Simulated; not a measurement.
# Cu2Cr2S4, PBEsol with spin-orbit coupling: a self-consistent calculation at fixed positions

Program: an electronic-structure code (development build), plane waves with its own PAW datasets. The cell is a known structure type with other elements put in, at an estimated volume. It was generated, and needn't be a real material.

## Input

Lengths are in Å, energies in eV and positions fractional. Keys for the starting density, mixing and convergence are left out.

```yaml
crystal:
  lattice:
    - [0.0, 5.284275, 0.0]
    - [5.284275, 0.0, 0.0]
    - [2.642138, 2.642138, -5.206844]
  atoms:
    - { symbol: Cu, position: [0.0, 0.0, 0.0], spin: 1, spin_axis: [-0.20346, 0.85276, -0.48104] }
    - { symbol: Cu, position: [0.75, 0.25, 0.5], spin: 1, spin_axis: [-0.28916, -0.94296, -0.16499] }
    - { symbol: Cr, position: [0.5, 0.5, 0.0], spin: 3, spin_axis: [0.1032, 0.63115, -0.76876] }
    - { symbol: Cr, position: [0.25, 0.75, 0.5], spin: 3, spin_axis: [-0.86465, 0.41175, -0.28783] }
    - { symbol: S, position: [0.375, 0.3824, 0.75] }
    - { symbol: S, position: [0.6176, 0.125, 0.25] }
    - { symbol: S, position: [0.875, 0.8676, 0.75] }
    - { symbol: S, position: [0.1324, 0.625, 0.25] }
kpoints:
  mp_grid: { grid: [4, 4, 4], shift: [0.0, 0.0, 0.0] }
magnetization:
  noncollinear: true
  spin_orbit: true
scf:
  occupations: { method: fermi_dirac }
hamiltonian:
  pseudopotentials: { kind: paw_fr }
  xc: pbesol
basis:
  ecutwfc: 420
```

## Result

- Free energy: -23419.5781 eV per cell, -2927.4473 eV per atom (its zero depends on the PAW datasets)
- Energy extrapolated to zero smearing: -23419.5138 eV per cell
- Valence electrons: 90
- k-points at the start of the run: 64
- Spin: spinor wavefunctions
- Total spin moment of the cell: about (-3.5, 4.8, -0.1) μB

Electrons near each atom are the smooth valence density's integral over a sphere (radii in Å: Cu 1.40, Cr 1.40, S 1.32). The spheres may overlap, only waves up to 11 Å⁻¹ are summed, and the values aren't ionic charges. The spin moments are the program's own, under a smooth weight round each atom that overlaps its neighbours', so an atom can show some of a neighbour's spin and they needn't add up to the total.

| Atom | Electrons | Spin moment (x, y, z), μB |
|---|---|---|
| Cu 1 | 18.76 | 0.01, -0.01, 0.00 |
| Cu 2 | 18.76 | 0.01, -0.01, 0.00 |
| Cr 3 | 13.64 | -1.54, 2.05, -0.03 |
| Cr 4 | 13.64 | -1.51, 2.08, -0.03 |
| S 5 | 5.53 | -0.03, 0.04, 0.00 |
| S 6 | 5.53 | -0.03, 0.04, 0.00 |
| S 7 | 5.53 | -0.03, 0.04, 0.00 |
| S 8 | 5.53 | -0.03, 0.04, 0.00 |

Long-wave Fourier components of the smooth valence density, as the integral over the cell of the density times exp(-iG·r), in electrons:

| h k l | d, Å | Re | Im |
|---|---|---|---|
| 0 1 1 | 4.712 | 4.96 | 4.96 |
| 1 0 1 | 4.712 | 4.96 | -4.96 |
| 0 1 0 | 4.712 | 4.96 | -4.96 |
| 1 0 0 | 4.712 | 4.96 | 4.96 |
| 1 1 2 | 3.036 | 48.0 | -10.7 |
| 1 -1 1 | 3.036 | 48.0 | 10.7 |
| 1 -1 -1 | 3.036 | 48.0 | -10.7 |
| 1 1 0 | 3.036 | 48.0 | 10.7 |
| 0 1 2 | 2.901 | 5.37 | -5.37 |
| 1 0 2 | 2.901 | 5.37 | 5.37 |
| 0 1 -1 | 2.901 | 5.37 | 5.37 |
| 1 0 -1 | 2.901 | 5.37 | -5.37 |
| 0 2 1 | 2.642 | 36.3 | 0.00 |
| 2 0 1 | 2.642 | 36.3 | 0.00 |

This state isn't known to be the ground state.
